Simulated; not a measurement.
# Zn6Ta2N8, PBE: a self-consistent calculation at fixed positions

Program: an electronic-structure code (development build), plane waves with its own PAW datasets. The cell is a known structure type with other elements put in, then strained and with its atoms displaced. It was generated, and needn't be a real material.

## Input

Lengths are in Å, energies in eV and positions fractional. Keys for the starting density, mixing and convergence are left out.

```yaml
crystal:
  lattice:
    - [6.447307, 0.047574, 0.102605]
    - [0.04121, 5.807621, 0.073241]
    - [0.083217, 0.068573, 5.360303]
  atoms:
    - { symbol: Zn, position: [0.255213, 0.856525, 0.650314] }
    - { symbol: Zn, position: [0.246399, 0.149602, 0.151165] }
    - { symbol: Zn, position: [0.73838, 0.848504, 0.654518] }
    - { symbol: Zn, position: [0.754091, 0.159977, 0.157912] }
    - { symbol: Zn, position: [0.009248, 0.327672, 0.679501] }
    - { symbol: Zn, position: [0.498238, 0.676569, 0.17729] }
    - { symbol: Ta, position: [0.999221, 0.669894, 0.150035] }
    - { symbol: Ta, position: [0.48943, 0.329118, 0.661837] }
    - { symbol: "N", position: [0.756796, 0.831976, 0.030459] }
    - { symbol: "N", position: [0.74518, 0.152525, 0.518107] }
    - { symbol: "N", position: [0.253269, 0.832568, 0.015205] }
    - { symbol: "N", position: [0.250741, 0.159455, 0.516458] }
    - { symbol: "N", position: [0.001169, 0.302036, 0.115409] }
    - { symbol: "N", position: [0.497037, 0.698587, 0.602768] }
    - { symbol: "N", position: [0.996025, 0.67623, 0.576736] }
    - { symbol: "N", position: [0.50657, 0.324875, 0.099303] }
kpoints:
  mp_grid: { grid: [3, 3, 4], shift: [0.5, 0.5, 0.5] }
magnetization:
  spin_polarized: false
scf:
  occupations: { method: gaussian, width: 0.1072 }
  lower_state_search: "off"
hamiltonian:
  pseudopotentials: { kind: paw }
  xc: pbe
basis:
  ecutwfc: 420
```

## Result

- Free energy: -42848.9704 eV per cell, -2678.0607 eV per atom (its zero depends on the PAW datasets)
- Energy extrapolated to zero smearing: -42848.9374 eV per cell
- Valence electrons: 138
- k-points at the start of the run: 18
- Spin: not polarised

Electrons near each atom are the smooth valence density's integral over a sphere (radii in Å: Zn 1.40, Ta 1.40, N 1.02). The spheres may overlap, only waves up to 11 Å⁻¹ are summed, and the values aren't ionic charges.

| Atom | Electrons |
|---|---|
| Zn 1 | 12.39 |
| Zn 2 | 12.29 |
| Zn 3 | 12.34 |
| Zn 4 | 12.41 |
| Zn 5 | 11.42 |
| Zn 6 | 11.55 |
| Ta 7 | 11.41 |
| Ta 8 | 11.19 |
| N 9 | 4.97 |
| N 10 | 4.91 |
| N 11 | 4.95 |
| N 12 | 4.97 |
| N 13 | 4.97 |
| N 14 | 4.96 |
| N 15 | 4.78 |
| N 16 | 4.81 |

Long-wave Fourier components of the smooth valence density, as its integral over the cell times exp(-iG·r), in electrons:

| h k l | d, Å | Re | Im |
|---|---|---|---|
| 1 0 0 | 6.444 | -0.66 | -1.24 |
| 0 1 0 | 5.806 | 7.66 | -0.05 |
| 0 0 1 | 5.357 | -0.08 | -0.84 |
| 1 1 0 | 4.344 | -1.56 | -3.68 |
| 1 -1 0 | 4.284 | 0.22 | 3.09 |
| 1 0 1 | 4.184 | 3.15 | 1.32 |
| 1 0 -1 | 4.058 | 0.13 | -0.59 |
| 0 1 1 | 3.987 | -6.13 | -0.03 |
| 0 1 -1 | 3.889 | 3.97 | -0.92 |
| 1 1 1 | 3.442 | 1.74 | -3.91 |
| 1 -1 1 | 3.349 | 0.15 | -2.03 |
| 1 -1 -1 | 3.342 | 1.19 | 0.26 |
| 1 1 -1 | 3.310 | 2.02 | 3.57 |
| 2 0 0 | 3.222 | -3.41 | -0.24 |

This state isn't known to be the ground state.
